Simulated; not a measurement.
# Cd3Nb, a composed functional: a self-consistent calculation at fixed positions

Program: an electronic-structure code (development build), plane waves with its own PAW datasets. The cell matches entry 2310296 of the Crystallography Open Database, at 1.015 times its volume per atom.

## Input

Lengths are in Å, energies in eV and positions fractional. Keys for the starting density, mixing and convergence are left out.

```yaml
crystal:
  lattice:
    - [4.236564, 0.0, 0.0]
    - [0.0, 4.236564, 0.0]
    - [0.0, 0.0, 4.236564]
  atoms:
    - { symbol: Cd, position: [0.0, 0.5, 0.5] }
    - { symbol: Cd, position: [0.5, 0.0, 0.5] }
    - { symbol: Cd, position: [0.5, 0.5, 0.0] }
    - { symbol: Nb, position: [0.0, 0.0, 0.0] }
kpoints:
  mp_grid: { grid: [4, 4, 4], shift: [0.5, 0.5, 0.5] }
magnetization:
  spin_polarized: false
scf:
  occupations: { method: fermi_dirac, width: 0.0586 }
  lower_state_search: "off"
hamiltonian:
  pseudopotentials: { kind: paw }
  xc: { exchange: { b88: 0.81, slater: 0.19 }, correlation: pbe }
basis:
  ecutwfc: 420
```

## Result

- Free energy: -29234.6113 eV per cell, -7308.6528 eV per atom (its zero depends on the PAW datasets)
- Energy extrapolated to zero smearing: -29234.5976 eV per cell
- Valence electrons: 73
- k-points at the start of the run: 4
- Spin: not polarised

Electrons near each atom are the smooth valence density's integral over a sphere (radii in Å: Cd 1.40, Nb 1.40). The spheres may overlap, only waves up to 11 Å⁻¹ are summed, and the values aren't ionic charges.

| Atom | Electrons |
|---|---|
| Cd 1 | 18.93 |
| Cd 2 | 18.93 |
| Cd 3 | 18.93 |
| Nb 4 | 11.16 |

Long-wave Fourier components of the smooth valence density, as its integral over the cell times exp(-iG·r), in electrons:

| h k l | d, Å | Re | Im |
|---|---|---|---|
| 0 0 1 | 4.237 | -6.97 | 0.00 |
| 0 1 0 | 4.237 | -6.97 | 0.00 |
| 1 0 0 | 4.237 | -6.97 | 0.00 |
| 0 1 1 | 2.996 | -6.77 | 0.00 |
| 0 1 -1 | 2.996 | -6.77 | 0.00 |
| 1 0 1 | 2.996 | -6.77 | 0.00 |
| 1 0 -1 | 2.996 | -6.77 | 0.00 |
| 1 1 0 | 2.996 | -6.77 | 0.00 |
| 1 -1 0 | 2.996 | -6.77 | 0.00 |
| 1 1 1 | 2.446 | 39.4 | 0.00 |
| 1 1 -1 | 2.446 | 39.4 | 0.00 |
| 1 -1 1 | 2.446 | 39.4 | 0.00 |
| 1 -1 -1 | 2.446 | 39.4 | 0.00 |
| 0 0 2 | 2.118 | 33.6 | 0.00 |

This state isn't known to be the ground state.
